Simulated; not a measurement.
# Nb2W2Hg8, RPBE: a self-consistent calculation at fixed positions

Program: an electronic-structure code (development build), plane waves with its own PAW datasets. The cell is a known structure type with other elements put in, at an estimated volume. It was generated, and needn't be a real material.

## Input

Lengths are in Å, energies in eV and positions fractional. Keys for the starting density, mixing and convergence are left out.

```yaml
crystal:
  lattice:
    - [0.0, 6.46189485, 0.0]
    - [6.46189485, 0.0, 0.0]
    - [3.23094793, 3.23094793, -7.00906496]
  atoms:
    - { symbol: Nb, position: [0.875, 0.625, 0.75] }
    - { symbol: Nb, position: [0.125, 0.375, 0.25] }
    - { symbol: W, position: [0.375, 0.125, 0.75] }
    - { symbol: W, position: [0.625, 0.875, 0.25] }
    - { symbol: Hg, position: [0.2197, 0.3647, 0.5682] }
    - { symbol: Hg, position: [0.8647, 0.2121, 0.0682] }
    - { symbol: Hg, position: [0.7121, 0.0671, 0.5682] }
    - { symbol: Hg, position: [0.5671, 0.7197, 0.0682] }
    - { symbol: Hg, position: [0.7803, 0.6353, 0.4318] }
    - { symbol: Hg, position: [0.1353, 0.7879, 0.9318] }
    - { symbol: Hg, position: [0.2879, 0.9329, 0.4318] }
    - { symbol: Hg, position: [0.4329, 0.2803, 0.9318] }
kpoints:
  mp_grid: { grid: [3, 3, 3], shift: [0.0, 0.0, 0.5] }
magnetization:
  spin_polarized: false
scf:
  occupations: { method: cold, width: 0.0287 }
  lower_state_search: "off"
hamiltonian:
  pseudopotentials: { kind: paw }
  xc: rpbe
basis:
  ecutwfc: 420
```

## Result

- Free energy: -140513.3843 eV per cell, -11709.4487 eV per atom (its zero depends on the PAW datasets)
- Energy extrapolated to zero smearing: -140513.3844 eV per cell
- Valence electrons: 214
- k-points at the start of the run: 6
- Spin: not polarised

Electrons near each atom are the smooth valence density's integral over a sphere (radii in Å: Nb 1.40, W 1.40, Hg 1.40). The spheres may overlap, only waves up to 11 Å⁻¹ are summed, and the values aren't ionic charges.

| Atom | Electrons |
|---|---|
| Nb 1 | 11.03 |
| Nb 2 | 11.03 |
| W 3 | 13.48 |
| W 4 | 13.48 |
| Hg 5 | 18.90 |
| Hg 6 | 18.90 |
| Hg 7 | 18.90 |
| Hg 8 | 18.90 |
| Hg 9 | 18.90 |
| Hg 10 | 18.90 |
| Hg 11 | 18.90 |
| Hg 12 | 18.90 |

Long-wave Fourier components of the smooth valence density, as its integral over the cell times exp(-iG·r), in electrons:

| h k l | d, Å | Re | Im |
|---|---|---|---|
| 0 1 0 | 5.868 | 11.8 | 0.00 |
| 0 1 1 | 5.868 | 11.8 | 0.00 |
| 1 0 0 | 5.868 | -11.8 | 0.00 |
| 1 0 1 | 5.868 | 11.8 | 0.00 |
| 1 1 0 | 3.828 | -35.9 | 0.00 |
| 1 1 2 | 3.828 | 35.9 | 0.00 |
| 1 -1 1 | 3.828 | 35.9 | 0.00 |
| 1 -1 -1 | 3.828 | -35.9 | 0.00 |
| 0 1 2 | 3.787 | -21.0 | 0.00 |
| 0 1 -1 | 3.787 | -21.0 | 0.00 |
| 1 0 2 | 3.787 | 21.0 | 0.00 |
| 1 0 -1 | 3.787 | -21.0 | 0.00 |
| 0 0 2 | 3.505 | 40.3 | 0.00 |
| 0 2 1 | 3.231 | -37.8 | 0.00 |

This state isn't known to be the ground state.
